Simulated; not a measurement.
# CuCe, r2SCAN: a self-consistent calculation at fixed positions

Program: an electronic-structure code (development build), plane waves with its own PAW datasets. The cell is a known structure type with other elements put in, at an estimated volume. It was generated, and needn't be a real material.

## Input

Lengths are in Å, energies in eV and positions fractional. Keys for the starting density, mixing and convergence are left out.

```yaml
crystal:
  lattice:
    - [3.576787, 0.0, 0.0]
    - [0.0, 3.576787, 0.0]
    - [0.0, 0.0, 3.576787]
  atoms:
    - { symbol: Cu, position: [0.0, 0.0, 0.0] }
    - { symbol: Ce, position: [0.5, 0.5, 0.5] }
kpoints:
  mp_grid: { grid: [5, 5, 5], shift: [0.5, 0.5, 0.5] }
magnetization:
  spin_polarized: false
scf:
  occupations: { method: gaussian, width: 0.0576 }
  lower_state_search: standard
hamiltonian:
  pseudopotentials: { kind: paw }
  xc: r2scan
basis:
  ecutwfc: 500
```

## Result

- Free energy: -13220.8256 eV per cell, -6610.4128 eV per atom (its zero depends on the PAW datasets)
- Energy extrapolated to zero smearing: -13220.8215 eV per cell
- Valence electrons: 31
- k-points at the start of the run: 10
- Spin: not polarised

Electrons near each atom are the smooth valence density's integral over a sphere (radii in Å: Cu 1.40, Ce 1.40). The spheres may overlap, only waves up to 11 Å⁻¹ are summed, and the values aren't ionic charges.

| Atom | Electrons |
|---|---|
| Cu 1 | 18.46 |
| Ce 2 | 9.38 |

Long-wave Fourier components of the smooth valence density, as the integral over the cell of the density times exp(-iG·r), in electrons:

| h k l | d, Å | Re | Im |
|---|---|---|---|
| 0 0 1 | 3.577 | 9.86 | 0.00 |
| 0 1 0 | 3.577 | 9.86 | 0.00 |
| 1 0 0 | 3.577 | 9.86 | 0.00 |
| 0 1 1 | 2.529 | 16.5 | 0.00 |
| 0 1 -1 | 2.529 | 16.5 | 0.00 |
| 1 0 1 | 2.529 | 16.5 | 0.00 |
| 1 0 -1 | 2.529 | 16.5 | 0.00 |
| 1 1 0 | 2.529 | 16.5 | 0.00 |
| 1 -1 0 | 2.529 | 16.5 | 0.00 |
| 1 1 1 | 2.065 | 9.72 | 0.00 |
| 1 1 -1 | 2.065 | 9.72 | 0.00 |
| 1 -1 1 | 2.065 | 9.72 | 0.00 |
| 1 -1 -1 | 2.065 | 9.72 | 0.00 |
| 0 0 2 | 1.788 | 11.0 | 0.00 |

This state isn't known to be the ground state. Spin polarisation was switched off, and a magnetic state may lie much lower.
